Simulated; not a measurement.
# Th2Co4, PBE: a self-consistent calculation at fixed positions

Program: an electronic-structure code (development build), plane waves with its own PAW datasets. The cell is strained, with displaced atoms. It was generated, and needn't be a real material.

## Input

Lengths are in Å, energies in eV and positions fractional. Keys for the starting density, mixing and convergence are left out.

```yaml
crystal:
  lattice:
    - [-1.980388, 5.999701, 4.831786]
    - [3.953485, -0.008259, 0.007193]
    - [1.96387, 2.002005, -4.841178]
  atoms:
    - { symbol: Th, position: [0.990707, 0.967517, 0.00218] }
    - { symbol: Th, position: [0.513283, 0.043897, 0.521246] }
    - { symbol: Co, position: [0.376027, 0.254297, 0.864821] }
    - { symbol: Co, position: [0.86335, 0.28915, 0.354581] }
    - { symbol: Co, position: [0.11692, 0.748398, 0.609895] }
    - { symbol: Co, position: [0.645527, 0.749433, 0.147269] }
kpoints:
  mp_grid: { grid: [3, 5, 4], shift: [0.0, 0.0, 0.5] }
magnetization:
  spin_polarized: false
scf:
  occupations: { method: fermi_dirac }
  lower_state_search: "off"
hamiltonian:
  pseudopotentials: { kind: paw }
  xc: pbe
basis:
  ecutwfc: 420
```

## Result

- Free energy: -46967.4723 eV per cell, -7827.9120 eV per atom (its zero depends on the PAW datasets)
- Energy extrapolated to zero smearing: -46967.1998 eV per cell
- Valence electrons: 92
- k-points at the start of the run: 30
- Spin: not polarised

Electrons near each atom are the smooth valence density's integral over a sphere (radii in Å: Th 1.40, Co 1.39). The spheres may overlap, only waves up to 11 Å⁻¹ are summed, and the values aren't ionic charges.

| Atom | Electrons |
|---|---|
| Th 1 | 8.49 |
| Th 2 | 8.47 |
| Co 3 | 16.16 |
| Co 4 | 16.33 |
| Co 5 | 16.19 |
| Co 6 | 16.31 |

Long-wave Fourier components of the smooth valence density, as its integral over the cell times exp(-iG·r), in electrons:

| h k l | d, Å | Re | Im |
|---|---|---|---|
| 1 0 0 | 7.389 | 1.20 | 4.22 |
| 0 0 1 | 5.030 | -1.75 | -2.15 |
| 1 0 -1 | 4.842 | -45.4 | 3.35 |
| 1 0 1 | 3.701 | 15.9 | -1.28 |
| 2 0 0 | 3.695 | 6.71 | 0.14 |
| 0 1 0 | 3.665 | 6.39 | 0.07 |
| 1 -1 -1 | 3.656 | 12.9 | 1.26 |
| 1 -1 0 | 3.495 | -0.71 | -6.71 |
| 2 0 -1 | 3.484 | -0.41 | -1.25 |
| 0 1 1 | 3.480 | 4.14 | 2.05 |
| 1 1 0 | 3.106 | -2.90 | 3.11 |
| 2 -1 -1 | 3.105 | 1.64 | 3.05 |
| 2 -1 0 | 2.818 | -40.4 | -2.72 |
| 1 1 1 | 2.806 | -41.6 | 0.70 |

This state isn't known to be the ground state.
